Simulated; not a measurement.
# B2Cl6Ba2As2, r2SCAN: a self-consistent calculation at fixed positions

Program: an electronic-structure code (development build), plane waves with its own PAW datasets. The cell is a known structure type with other elements put in, at an estimated volume. It was generated, and needn't be a real material.

## Input

Lengths are in Å, energies in eV and positions fractional. Keys for the starting density, mixing and convergence are left out.

```yaml
crystal:
  lattice:
    - [5.616506, 3.266749, 0.0]
    - [5.616506, -3.266749, 0.0]
    - [1.128294, 0.0, -7.16422]
  atoms:
    - { symbol: B, position: [0.8321, 0.8321, 0.7574] }
    - { symbol: B, position: [0.1679, 0.1679, 0.2426] }
    - { symbol: Cl, position: [0.7022, 0.7022, 0.6795] }
    - { symbol: Cl, position: [0.2978, 0.2978, 0.3205] }
    - { symbol: Ba, position: [0.16655, 0.16655, 0.75665] }
    - { symbol: Ba, position: [0.83345, 0.83345, 0.24335] }
    - { symbol: Cl, position: [0.6854, 0.1102, 0.7904] }
    - { symbol: Cl, position: [0.8898, 0.3146, 0.2096] }
    - { symbol: Cl, position: [0.3146, 0.8898, 0.2096] }
    - { symbol: Cl, position: [0.1102, 0.6854, 0.7904] }
    - { symbol: As, position: [0.5, 0.5, 0.0] }
    - { symbol: As, position: [0.5, 0.5, 0.5] }
kpoints:
  mp_grid: { grid: [3, 3, 3], shift: [0.5, 0.5, 0.5] }
magnetization:
  spin_polarized: false
scf:
  occupations: { method: fermi_dirac }
  lower_state_search: "off"
hamiltonian:
  pseudopotentials: { kind: paw }
  xc: r2scan
basis:
  ecutwfc: 500
```

## Result

- Free energy: -28473.3749 eV per cell, -2372.7812 eV per atom (its zero depends on the PAW datasets)
- Energy extrapolated to zero smearing: -28473.2626 eV per cell
- Valence electrons: 98
- k-points at the start of the run: 10
- Spin: not polarised

Electrons near each atom are the smooth valence density's integral over a sphere (radii in Å: B 1.15, Cl 1.28, Ba 1.40, As 1.40). The spheres may overlap, only waves up to 11 Å⁻¹ are summed, and the values aren't ionic charges.

| Atom | Electrons |
|---|---|
| B 1 | 4.54 |
| B 2 | 4.54 |
| Cl 3 | 6.58 |
| Cl 4 | 6.58 |
| Ba 5 | 7.31 |
| Ba 6 | 7.31 |
| Cl 7 | 6.62 |
| Cl 8 | 6.62 |
| Cl 9 | 6.62 |
| Cl 10 | 6.62 |
| As 11 | 13.96 |
| As 12 | 13.92 |

Long-wave Fourier components of the smooth valence density, as its integral over the cell times exp(-iG·r), in electrons:

| h k l | d, Å | Re | Im |
|---|---|---|---|
| 0 0 1 | 7.164 | 1.78 | 0.00 |
| 0 1 0 | 5.630 | -16.6 | 0.00 |
| 1 0 0 | 5.630 | -16.6 | 0.00 |
| 1 1 0 | 5.548 | 14.4 | 0.00 |
| 1 1 1 | 4.760 | -2.55 | 0.00 |
| 0 1 1 | 4.607 | -2.66 | 0.00 |
| 1 0 1 | 4.607 | -2.66 | 0.00 |
| 0 1 -1 | 4.266 | 7.76 | 0.00 |
| 1 0 -1 | 4.266 | 7.76 | 0.00 |
| 1 1 -1 | 4.089 | 11.6 | 0.00 |
| 0 0 2 | 3.582 | -9.86 | 0.00 |
| 1 -1 0 | 3.267 | 26.1 | 0.00 |
| 1 1 2 | 3.248 | 17.0 | 0.00 |
| 2 1 0 | 3.219 | -27.0 | 0.00 |

This state isn't known to be the ground state.
